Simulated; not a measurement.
# Cu5Ce, PBE: a self-consistent calculation at fixed positions

Program: an electronic-structure code (development build), plane waves with its own PAW datasets. The cell is strained, with displaced atoms. It was generated, and needn't be a real material.

## Input

Lengths are in Å, energies in eV and positions fractional. Keys for the starting density, mixing and convergence are left out.

```yaml
crystal:
  lattice:
    - [2.558142, 4.425388, -0.0186]
    - [-2.528923, 4.408519, 0.027494]
    - [-0.036782, 0.004098, 4.128207]
  atoms:
    - { symbol: Cu, position: [0.328999, 0.337051, 0.045217], spin: 1.0 }
    - { symbol: Cu, position: [0.687728, 0.642604, 0.004331], spin: -1.0 }
    - { symbol: Cu, position: [0.490884, 0.481974, 0.501583], spin: 1.0 }
    - { symbol: Cu, position: [0.482214, 0.005687, 0.465306], spin: -1.0 }
    - { symbol: Cu, position: [0.987338, 0.526216, 0.500972], spin: 1.0 }
    - { symbol: Ce, position: [0.018487, 0.015967, 0.986211], spin: -1.0 }
kpoints:
  mp_grid: { grid: [4, 4, 4], shift: [0.0, 0.5, 0.5] }
magnetization:
  spin_polarized: true
scf:
  occupations: { method: fermi_dirac }
hamiltonian:
  pseudopotentials: { kind: paw }
  xc: pbe
basis:
  ecutwfc: 420
```

## Result

- Free energy: -39701.7739 eV per cell, -6616.9623 eV per atom (its zero depends on the PAW datasets)
- Energy extrapolated to zero smearing: -39701.6253 eV per cell
- Valence electrons: 107
- k-points at the start of the run: 32
- Spin: collinear
- Total spin moment of the cell: about -0.8 μB

Electrons near each atom are the smooth valence density's integral over a sphere (radii in Å: Cu 1.40, Ce 1.40). The spheres may overlap, only waves up to 11 Å⁻¹ are summed, and the values aren't ionic charges. The spin moments are the program's own, from other spheres that don't overlap.

| Atom | Electrons | Spin moment, μB |
|---|---|---|
| Cu 1 | 18.83 | 0.00 |
| Cu 2 | 18.74 | 0.00 |
| Cu 3 | 18.75 | -0.01 |
| Cu 4 | 18.76 | -0.01 |
| Cu 5 | 18.76 | -0.01 |
| Ce 6 | 9.34 | -0.67 |

Long-wave Fourier components of the smooth valence density, as the integral over the cell of the density times exp(-iG·r), in electrons:

| h k l | d, Å | Re | Im |
|---|---|---|---|
| 1 0 0 | 4.421 | -23.5 | -1.60 |
| 1 1 0 | 4.417 | -26.0 | 1.19 |
| 0 1 0 | 4.395 | -28.0 | -1.71 |
| 0 0 1 | 4.128 | -9.64 | -7.72 |
| 1 0 -1 | 3.039 | 10.1 | -3.70 |
| 0 1 1 | 3.034 | -0.42 | -1.91 |
| 1 1 1 | 3.019 | 7.76 | 1.56 |
| 1 1 -1 | 3.013 | 1.73 | -10.2 |
| 1 0 1 | 2.995 | 2.92 | 7.48 |
| 0 1 -1 | 2.984 | 6.01 | -0.63 |
| 2 1 0 | 2.556 | 16.5 | -2.62 |
| 1 -1 0 | 2.543 | 16.5 | -9.08 |
| 1 2 0 | 2.541 | 16.3 | -6.57 |
| 2 0 0 | 2.210 | 22.9 | 7.14 |

This state isn't known to be the ground state. An open f shell has many self-consistent states, and a run often ends in a higher one.
